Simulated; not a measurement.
# Si2Cl2Zr2, Hartree-Fock: a self-consistent calculation at fixed positions

Program: an electronic-structure code (development build), plane waves with its own PAW datasets. The cell is a known structure type with other elements put in, at an estimated volume. It was generated, and needn't be a real material.

## Input

Lengths are in Å, energies in eV and positions fractional. Keys for the starting density, mixing and convergence are left out.

```yaml
crystal:
  lattice:
    - [3.660887, 0.0, 0.0]
    - [0.0, 3.660887, 0.0]
    - [0.0, 0.0, 8.445092]
  atoms:
    - { symbol: Si, position: [0.0, 0.0, 0.0] }
    - { symbol: Si, position: [0.5, 0.5, 0.0] }
    - { symbol: Cl, position: [0.5, 0.0, 0.6219] }
    - { symbol: Cl, position: [0.0, 0.5, 0.3781] }
    - { symbol: Zr, position: [0.5, 0.0, 0.2574] }
    - { symbol: Zr, position: [0.0, 0.5, 0.7426] }
kpoints:
  mp_grid: { grid: [3, 3, 1], shift: [0, 0, 0] }
magnetization:
  spin_polarized: false
scf:
  occupations: { method: fermi_dirac }
hamiltonian:
  pseudopotentials: { kind: paw }
  xc: hf
total_charge: -1
basis:
  ecutwfc: 420
```

## Result

The hybrid ran on the mesh above. Its free energy and density were then corrected to a 5×5×2 mesh, by adding the change that a PBE run showed between the two meshes.

- Free energy: -11638.9971 eV per cell, -1939.8328 eV per atom (its zero depends on the PAW datasets)
- Valence electrons: 47
- k-points at the start of the run: 3
- Spin: not polarised

Electrons near each atom are the smooth valence density's integral over a sphere (radii in Å: Si 1.40, Cl 1.28, Zr 1.40). The spheres may overlap, only waves up to 11 Å⁻¹ are summed, and the values aren't ionic charges.

| Atom | Electrons |
|---|---|
| Si 1 | 3.61 |
| Si 2 | 3.61 |
| Cl 3 | 6.45 |
| Cl 4 | 6.45 |
| Zr 5 | 9.98 |
| Zr 6 | 9.98 |

Long-wave Fourier components of the smooth valence density, as its integral over the cell times exp(-iG·r), in electrons:

| h k l | d, Å | Re | Im |
|---|---|---|---|
| 0 0 1 | 8.445 | -3.10 | 0.00 |
| 0 0 2 | 4.223 | -11.3 | 0.00 |
| 0 1 1 | 3.359 | 0.00 | -7.67 |
| 0 1 -1 | 3.359 | 0.00 | 7.67 |
| 1 0 1 | 3.359 | 0.00 | 7.67 |
| 1 0 -1 | 3.359 | 0.00 | -7.67 |
| 0 0 3 | 2.815 | 6.80 | 0.00 |
| 0 1 2 | 2.766 | 0.00 | -5.46 |
| 0 1 -2 | 2.766 | 0.00 | 5.46 |
| 1 0 2 | 2.766 | 0.00 | 5.46 |
| 1 0 -2 | 2.766 | 0.00 | -5.46 |
| 1 1 0 | 2.589 | -13.9 | 0.00 |
| 1 -1 0 | 2.589 | -13.9 | 0.00 |
| 1 1 1 | 2.475 | 5.09 | 0.00 |

This state isn't known to be the ground state.
